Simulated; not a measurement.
# K2Ga2Sb2, PBE: a self-consistent calculation at fixed positions

Program: an electronic-structure code (development build), plane waves with its own PAW datasets. The cell is a known structure type with other elements put in, at an estimated volume. It was generated, and needn't be a real material.

## Input

Lengths are in Å, energies in eV and positions fractional. Keys for the starting density, mixing and convergence are left out.

```yaml
crystal:
  lattice:
    - [2.099045, 3.635651, 0.0]
    - [-2.099045, 3.635651, 0.0]
    - [0.0, 0.0, 12.68209]
  atoms:
    - { symbol: K, position: [0.3333, 0.3334, 0.7018] }
    - { symbol: K, position: [0.6666, 0.6667, 0.2018] }
    - { symbol: Ga, position: [0.0, 0.0, 0.0] }
    - { symbol: Ga, position: [0.0, 0.0, 0.5] }
    - { symbol: Sb, position: [0.3333, 0.3334, 0.3923] }
    - { symbol: Sb, position: [0.6666, 0.6667, 0.8923] }
kpoints:
  mp_grid: { grid: [5, 5, 2], shift: [0.0, 0.0, 0.5] }
magnetization:
  spin_polarized: false
scf:
  occupations: { method: gaussian, width: 0.0294 }
  lower_state_search: "off"
hamiltonian:
  pseudopotentials: { kind: paw }
  xc: pbe
basis:
  ecutwfc: 420
```

## Result

- Free energy: -23611.3848 eV per cell, -3935.2308 eV per atom (its zero depends on the PAW datasets)
- Energy extrapolated to zero smearing: -23611.3808 eV per cell
- Valence electrons: 74
- k-points at the start of the run: 15
- Spin: not polarised

Electrons near each atom are the smooth valence density's integral over a sphere (radii in Å: K 1.40, Ga 1.40, Sb 1.40). The spheres may overlap, only waves up to 11 Å⁻¹ are summed, and the values aren't ionic charges.

| Atom | Electrons |
|---|---|
| K 1 | 7.84 |
| K 2 | 7.84 |
| Ga 3 | 11.89 |
| Ga 4 | 11.89 |
| Sb 5 | 13.10 |
| Sb 6 | 13.10 |

Long-wave Fourier components of the smooth valence density, as its integral over the cell times exp(-iG·r), in electrons:

| h k l | d, Å | Re | Im |
|---|---|---|---|
| 0 0 2 | 6.341 | 16.8 | 17.0 |
| 1 0 0 | 3.636 | 3.85 | -0.01 |
| 0 1 0 | 3.636 | 3.85 | 0.01 |
| 1 1 0 | 3.636 | 3.86 | 0.00 |
| 1 0 1 | 3.495 | -1.41 | 16.4 |
| 1 0 -1 | 3.495 | 1.40 | 16.4 |
| 0 1 1 | 3.495 | -1.40 | 16.4 |
| 0 1 -1 | 3.495 | 1.41 | 16.4 |
| 1 1 1 | 3.495 | 1.40 | -16.4 |
| 1 1 -1 | 3.495 | -1.40 | -16.4 |
| 0 0 4 | 3.171 | 5.53 | 17.4 |
| 1 0 2 | 3.154 | 21.0 | -6.09 |
| 1 0 -2 | 3.154 | 20.9 | 6.09 |
| 0 1 2 | 3.154 | 20.9 | -6.09 |

This state isn't known to be the ground state.
